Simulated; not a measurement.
# Zr4Ga6, PBE: a self-consistent calculation at fixed positions

Program: an electronic-structure code (development build), plane waves with its own PAW datasets. The cell is strained, with displaced atoms. It was generated, and needn't be a real material.

## Input

Lengths are in Å, energies in eV and positions fractional. Keys for the starting density, mixing and convergence are left out.

```yaml
crystal:
  lattice:
    - [-4.789515, -0.021033, 2.809526]
    - [4.777499, 0.004925, 2.788882]
    - [0.012896, 7.087879, 2.779051]
  atoms:
    - { symbol: Zr, position: [0.777156, 0.093256, 0.106693] }
    - { symbol: Zr, position: [0.21308, 0.872571, 0.891247] }
    - { symbol: Zr, position: [0.824434, 0.008367, 0.627791] }
    - { symbol: Zr, position: [0.624832, 0.475805, 0.39225] }
    - { symbol: Ga, position: [0.463994, 0.512017, 0.001129] }
    - { symbol: Ga, position: [0.280877, 0.793717, 0.488919] }
    - { symbol: Ga, position: [0.220433, 0.585298, 0.232882] }
    - { symbol: Ga, position: [0.795829, 0.415999, 0.758788] }
    - { symbol: Ga, position: [0.32222, 0.421358, 0.733633] }
    - { symbol: Ga, position: [0.178658, 0.039498, 0.281519] }
kpoints:
  mp_grid: { grid: [4, 4, 3], shift: [0.0, 0.5, 0.5] }
magnetization:
  spin_polarized: false
scf:
  occupations: { method: fermi_dirac }
  lower_state_search: "off"
hamiltonian:
  pseudopotentials: { kind: paw }
  xc: pbe
basis:
  ecutwfc: 420
```

## Result

- Free energy: -39437.2391 eV per cell, -3943.7239 eV per atom (its zero depends on the PAW datasets)
- Energy extrapolated to zero smearing: -39437.1509 eV per cell
- Valence electrons: 126
- k-points at the start of the run: 24
- Spin: not polarised

Electrons near each atom are the smooth valence density's integral over a sphere (radii in Å: Zr 1.40, Ga 1.40). The spheres may overlap, only waves up to 11 Å⁻¹ are summed, and the values aren't ionic charges.

| Atom | Electrons |
|---|---|
| Zr 1 | 9.92 |
| Zr 2 | 9.93 |
| Zr 3 | 9.93 |
| Zr 4 | 9.94 |
| Ga 5 | 12.36 |
| Ga 6 | 12.33 |
| Ga 7 | 12.44 |
| Ga 8 | 12.30 |
| Ga 9 | 12.39 |
| Ga 10 | 12.43 |

Long-wave Fourier components of the smooth valence density, as its integral over the cell times exp(-iG·r), in electrons:

| h k l | d, Å | Re | Im |
|---|---|---|---|
| 0 0 1 | 7.096 | -0.73 | 0.38 |
| 1 -1 0 | 4.783 | 0.74 | 2.71 |
| 1 0 0 | 4.592 | -6.46 | -19.2 |
| 1 0 1 | 4.571 | -16.8 | -0.49 |
| 0 1 0 | 4.569 | -12.5 | 3.22 |
| 0 1 1 | 4.563 | 1.44 | -15.2 |
| 1 -1 -1 | 3.976 | 4.90 | 5.33 |
| 1 -1 1 | 3.957 | 5.91 | 6.18 |
| 0 0 2 | 3.548 | -14.4 | 1.90 |
| 1 0 -1 | 3.396 | 8.56 | 3.47 |
| 0 1 -1 | 3.381 | -13.1 | 3.95 |
| 0 1 2 | 3.373 | 2.25 | 9.36 |
| 1 0 2 | 3.370 | -2.12 | 1.11 |
| 1 -1 -2 | 2.857 | -25.6 | 1.60 |

This state isn't known to be the ground state.
